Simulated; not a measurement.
# SiSe4Cu2Hg, a composed functional: a self-consistent calculation at fixed positions

Program: an electronic-structure code (development build), plane waves with its own PAW datasets. The cell is a known structure type with other elements put in, then strained and with its atoms displaced. It was generated, and needn't be a real material.

## Input

Lengths are in Å, energies in eV and positions fractional. Keys for the starting density, mixing and convergence are left out.

```yaml
crystal:
  lattice:
    - [-0.093718, 5.71822, 0.006907]
    - [5.725358, -0.093718, -0.059355]
    - [2.873954, 2.805486, -5.820573]
  atoms:
    - { symbol: Si, position: [0.511395, 0.528754, 0.961713] }
    - { symbol: Se, position: [0.394467, 0.403356, 0.731385] }
    - { symbol: Se, position: [0.57104, 0.083795, 0.26816] }
    - { symbol: Se, position: [0.864603, 0.872096, 0.731543] }
    - { symbol: Se, position: [0.113164, 0.576594, 0.274806] }
    - { symbol: Cu, position: [0.770838, 0.301323, 0.46249] }
    - { symbol: Cu, position: [0.237922, 0.724823, 0.51817] }
    - { symbol: Hg, position: [0.995767, 0.985127, 0.017031] }
kpoints:
  mp_grid: { grid: [4, 4, 3], shift: [0.5, 0.0, 0.5] }
magnetization:
  spin_polarized: false
scf:
  occupations: { method: fermi_dirac }
  lower_state_search: "off"
hamiltonian:
  pseudopotentials: { kind: paw }
  xc: { exchange: { rpbe: 0.67, b88: 0.33 }, correlation: lyp }
basis:
  ecutwfc: 420
```

## Result

- Free energy: -49633.6958 eV per cell, -6204.2120 eV per atom (its zero depends on the PAW datasets)
- Energy extrapolated to zero smearing: -49633.6900 eV per cell
- Valence electrons: 126
- k-points at the start of the run: 24
- Spin: not polarised

Electrons near each atom are the smooth valence density's integral over a sphere (radii in Å: Si 1.40, Se 1.40, Cu 1.40, Hg 1.40). The spheres may overlap, only waves up to 11 Å⁻¹ are summed, and the values aren't ionic charges.

| Atom | Electrons |
|---|---|
| Si 1 | 3.24 |
| Se 2 | 15.20 |
| Se 3 | 15.07 |
| Se 4 | 15.15 |
| Se 5 | 15.38 |
| Cu 6 | 18.80 |
| Cu 7 | 18.72 |
| Hg 8 | 18.63 |

Long-wave Fourier components of the smooth valence density, as its integral over the cell times exp(-iG·r), in electrons:

| h k l | d, Å | Re | Im |
|---|---|---|---|
| 0 0 1 | 5.793 | -21.6 | -3.31 |
| 0 1 1 | 5.173 | 14.6 | -2.41 |
| 1 0 0 | 5.130 | 14.0 | -0.61 |
| 1 0 1 | 5.122 | 11.9 | -0.87 |
| 0 1 0 | 5.090 | 4.06 | 4.17 |
| 1 -1 0 | 4.112 | -14.9 | 0.63 |
| 1 1 1 | 3.979 | -16.3 | 10.2 |
| 1 -1 -1 | 3.379 | 45.5 | -46.3 |
| 1 -1 1 | 3.328 | 44.2 | 46.6 |
| 1 1 2 | 3.300 | 52.7 | -45.4 |
| 1 1 0 | 3.261 | 34.4 | 40.7 |
| 0 1 2 | 3.232 | 16.8 | -3.43 |
| 1 0 -1 | 3.203 | 7.76 | 3.05 |
| 1 0 2 | 3.197 | 9.29 | -2.15 |

This state isn't known to be the ground state.
